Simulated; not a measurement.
# CoAs, ωPBEh: a self-consistent calculation at fixed positions

Program: an electronic-structure code (development build), plane waves with its own PAW datasets. The cell is a known structure type with other elements put in, at an estimated volume. It was generated, and needn't be a real material.

## Input

Lengths are in Å, energies in eV and positions fractional. Keys for the starting density, mixing and convergence are left out.

```yaml
crystal:
  lattice:
    - [0.0, 2.477832, 2.477832]
    - [2.477832, 0.0, 2.477832]
    - [2.477832, 2.477832, 0.0]
  atoms:
    - { symbol: Co, position: [0.0, 0.0, 0.0], spin: 3.0 }
    - { symbol: As, position: [0.5, 0.5, 0.5] }
kpoints:
  mp_grid: { grid: [6, 6, 6], shift: [0, 0, 0] }
magnetization:
  spin_polarized: true
scf:
  occupations: { method: fermi_dirac }
hamiltonian:
  pseudopotentials: { kind: paw }
  xc: wpbeh
basis:
  ecutwfc: 420
```

## Result

- Free energy: -9981.5984 eV per cell, -4990.7992 eV per atom (its zero depends on the PAW datasets)
- Energy extrapolated to zero smearing: -9981.5885 eV per cell
- Valence electrons: 32
- k-points at the start of the run: 16
- Spin: collinear
- Total spin moment of the cell: about 2.0 μB

Electrons near each atom are the smooth valence density's integral over a sphere (radii in Å: Co 1.39, As 1.40). The spheres may overlap, only waves up to 11 Å⁻¹ are summed, and the values aren't ionic charges. The spin moments are the program's own, from other spheres that don't overlap.

| Atom | Electrons | Spin moment, μB |
|---|---|---|
| Co 1 | 16.62 | 2.15 |
| As 2 | 14.27 | -0.12 |

Long-wave Fourier components of the smooth valence density, as the integral over the cell of the density times exp(-iG·r), in electrons:

| h k l | d, Å | Re | Im |
|---|---|---|---|
| 0 0 1 | 2.861 | 2.47 | 0.00 |
| 0 1 0 | 2.861 | 2.47 | 0.00 |
| 1 0 0 | 2.861 | 2.52 | 0.00 |
| 1 1 1 | 2.861 | 2.47 | 0.00 |
| 0 1 1 | 2.478 | 19.9 | 0.00 |
| 1 0 1 | 2.478 | 19.9 | 0.00 |
| 1 1 0 | 2.478 | 19.9 | 0.00 |
| 0 1 -1 | 1.752 | 14.6 | 0.00 |
| 1 0 -1 | 1.752 | 14.7 | 0.00 |
| 1 1 2 | 1.752 | 14.6 | 0.00 |
| 1 2 1 | 1.752 | 14.6 | 0.00 |
| 1 -1 0 | 1.752 | 14.7 | 0.00 |
| 2 1 1 | 1.752 | 14.7 | 0.00 |
| 0 1 2 | 1.494 | 2.06 | 0.00 |

This state isn't known to be the ground state.
